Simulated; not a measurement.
# Si2O8Fe4, PBE +U: a self-consistent calculation at fixed positions

Program: an electronic-structure code (development build), plane waves with its own PAW datasets. The cell matches entry 1529934 of the Crystallography Open Database, at 0.972 times its volume per atom.

## Input

Lengths are in Å, energies in eV and positions fractional. Keys for the starting density, mixing and convergence are left out.

```yaml
crystal:
  lattice:
    - [0.0, 4.06719931, 4.06719931]
    - [4.06719931, 0.0, 4.06719931]
    - [4.06719931, 4.06719931, 0.0]
  atoms:
    - { symbol: Si, position: [0.125, 0.125, 0.125] }
    - { symbol: Si, position: [0.875, 0.875, 0.875] }
    - { symbol: O, position: [0.2409, 0.2409, 0.2409] }
    - { symbol: O, position: [0.2227, 0.7591, 0.7591] }
    - { symbol: O, position: [0.2409, 0.2409, 0.7773] }
    - { symbol: O, position: [0.7591, 0.2227, 0.7591] }
    - { symbol: O, position: [0.7773, 0.2409, 0.2409] }
    - { symbol: O, position: [0.7591, 0.7591, 0.7591] }
    - { symbol: O, position: [0.2409, 0.7773, 0.2409] }
    - { symbol: O, position: [0.7591, 0.7591, 0.2227] }
    - { symbol: Fe, position: [0.5, 0.5, 0.5] }
    - { symbol: Fe, position: [0.0, 0.5, 0.5] }
    - { symbol: Fe, position: [0.5, 0.5, 0.0] }
    - { symbol: Fe, position: [0.5, 0.0, 0.5] }
kpoints:
  mp_grid: { grid: [4, 4, 4], shift: [0.0, 0.0, 0.0] }
magnetization:
  spin_polarized: true
scf:
  occupations: { method: fermi_dirac, width: 0.0148 }
hamiltonian:
  pseudopotentials: { kind: paw }
  xc: pbe
  hubbard:
    projectors: all-electron-ortho-atomic
    sites: [{ species: Fe, l: d, u_eff: 2.03 }]
basis:
  ecutwfc: 420
```

## Result

- Free energy: -23733.6805 eV per cell, -1695.2629 eV per atom (its zero depends on the PAW datasets)
- Energy extrapolated to zero smearing: -23733.6805 eV per cell
- Valence electrons: 120
- k-points at the start of the run: 36 (the crystal's symmetry wasn't imposed)
- Spin: collinear
- Total spin moment of the cell: about 8.0 μB

Electrons near each atom are the smooth valence density's integral over a sphere (radii in Å: Si 1.40, O 0.95, Fe 1.40). The spheres may overlap, only waves up to 11 Å⁻¹ are summed, and the values aren't ionic charges. The spin moments are the program's own, from other spheres that don't overlap.

| Atom | Electrons | Spin moment, μB |
|---|---|---|
| Si 1 | 7.16 | 0.01 |
| Si 2 | 7.16 | 0.01 |
| O 3 | 5.88 | 0.11 |
| O 4 | 5.89 | 0.04 |
| O 5 | 5.89 | 0.04 |
| O 6 | 5.89 | 0.04 |
| O 7 | 5.89 | 0.04 |
| O 8 | 5.88 | 0.11 |
| O 9 | 5.89 | 0.04 |
| O 10 | 5.89 | 0.04 |
| Fe 11 | 15.58 | -3.36 |
| Fe 12 | 15.57 | 3.40 |
| Fe 13 | 15.57 | 3.40 |
| Fe 14 | 15.57 | 3.40 |

Long-wave Fourier components of the smooth valence density, as its integral over the cell times exp(-iG·r), in electrons:

| h k l | d, Å | Re | Im |
|---|---|---|---|
| 0 0 1 | 4.696 | -20.4 | 0.00 |
| 0 1 0 | 4.696 | -20.4 | 0.00 |
| 1 0 0 | 4.696 | -20.4 | 0.00 |
| 1 1 1 | 4.696 | 20.4 | 0.00 |
| 0 1 1 | 4.067 | -0.05 | 0.00 |
| 1 0 1 | 4.067 | -0.05 | 0.00 |
| 1 1 0 | 4.067 | -0.05 | 0.00 |
| 0 1 -1 | 2.876 | 2.21 | 0.00 |
| 1 0 -1 | 2.876 | 2.21 | 0.00 |
| 1 1 2 | 2.876 | -2.17 | 0.00 |
| 1 2 1 | 2.876 | -2.17 | 0.00 |
| 1 -1 0 | 2.876 | 2.21 | 0.00 |
| 2 1 1 | 2.876 | -2.17 | 0.00 |
| 0 1 2 | 2.453 | -21.6 | 0.00 |

This state isn't known to be the ground state.
